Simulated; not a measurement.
# Mg2Li4Au, PBE: a self-consistent calculation at fixed positions

Program: an electronic-structure code (development build), plane waves with its own PAW datasets. The cell is a crystal's, with a point defect. It was generated, and needn't be a real material.

## Input

Lengths are in Å, energies in eV and positions fractional. Keys for the starting density, mixing and convergence are left out.

```yaml
crystal:
  lattice:
    - [-3.024312, -0.04735, 2.995855]
    - [3.135289, -0.004841, 3.106831]
    - [0.04251, 6.124592, -0.052191]
  atoms:
    - { symbol: Mg, position: [0.027077, 0.995722, 0.511671] }
    - { symbol: Mg, position: [0.491039, 0.512982, 0.998502] }
    - { symbol: Li, position: [0.996278, 0.504993, 0.745059] }
    - { symbol: Li, position: [0.481796, 0.00273, 0.226244] }
    - { symbol: Li, position: [0.003901, 0.978012, 0.004189] }
    - { symbol: Li, position: [0.479463, 0.499889, 0.502115] }
    - { symbol: Au, position: [0.0142, 0.49474, 0.232204] }
kpoints:
  mp_grid: { grid: [4, 4, 3], shift: [0.5, 0.5, 0.0] }
magnetization:
  spin_polarized: false
scf:
  occupations: { method: fermi_dirac }
  lower_state_search: "off"
hamiltonian:
  pseudopotentials: { kind: paw }
  xc: pbe
basis:
  ecutwfc: 420
```

## Result

- Free energy: -17816.3428 eV per cell, -2545.1918 eV per atom (its zero depends on the PAW datasets)
- Energy extrapolated to zero smearing: -17816.3140 eV per cell
- Valence electrons: 51
- k-points at the start of the run: 24
- Spin: not polarised

Electrons near each atom are the smooth valence density's integral over a sphere (radii in Å: Mg 1.40, Li 1.40, Au 1.40). The spheres may overlap, only waves up to 11 Å⁻¹ are summed, and the values aren't ionic charges.

| Atom | Electrons |
|---|---|
| Mg 1 | 8.99 |
| Mg 2 | 9.18 |
| Li 3 | 2.85 |
| Li 4 | 2.83 |
| Li 5 | 2.90 |
| Li 6 | 2.84 |
| Au 7 | 17.97 |

Long-wave Fourier components of the smooth valence density, as its integral over the cell times exp(-iG·r), in electrons:

| h k l | d, Å | Re | Im |
|---|---|---|---|
| 0 0 1 | 6.123 | 2.22 | -16.0 |
| 0 1 0 | 4.414 | -15.1 | 0.75 |
| 1 0 0 | 4.256 | 14.7 | -3.73 |
| 0 1 -1 | 3.585 | -11.7 | -9.08 |
| 0 1 1 | 3.576 | -12.8 | 10.4 |
| 1 0 -1 | 3.531 | -8.47 | 9.69 |
| 1 0 1 | 3.459 | -11.1 | -7.75 |
| 1 -1 0 | 3.078 | 2.26 | 0.65 |
| 0 0 2 | 3.062 | 2.66 | -4.38 |
| 1 1 0 | 3.050 | 2.36 | -0.22 |
| 1 -1 -1 | 2.766 | -2.58 | -9.15 |
| 1 1 -1 | 2.749 | -1.81 | -10.2 |
| 1 -1 1 | 2.735 | -0.07 | 12.7 |
| 1 1 1 | 2.711 | -0.79 | 11.6 |

This state isn't known to be the ground state.
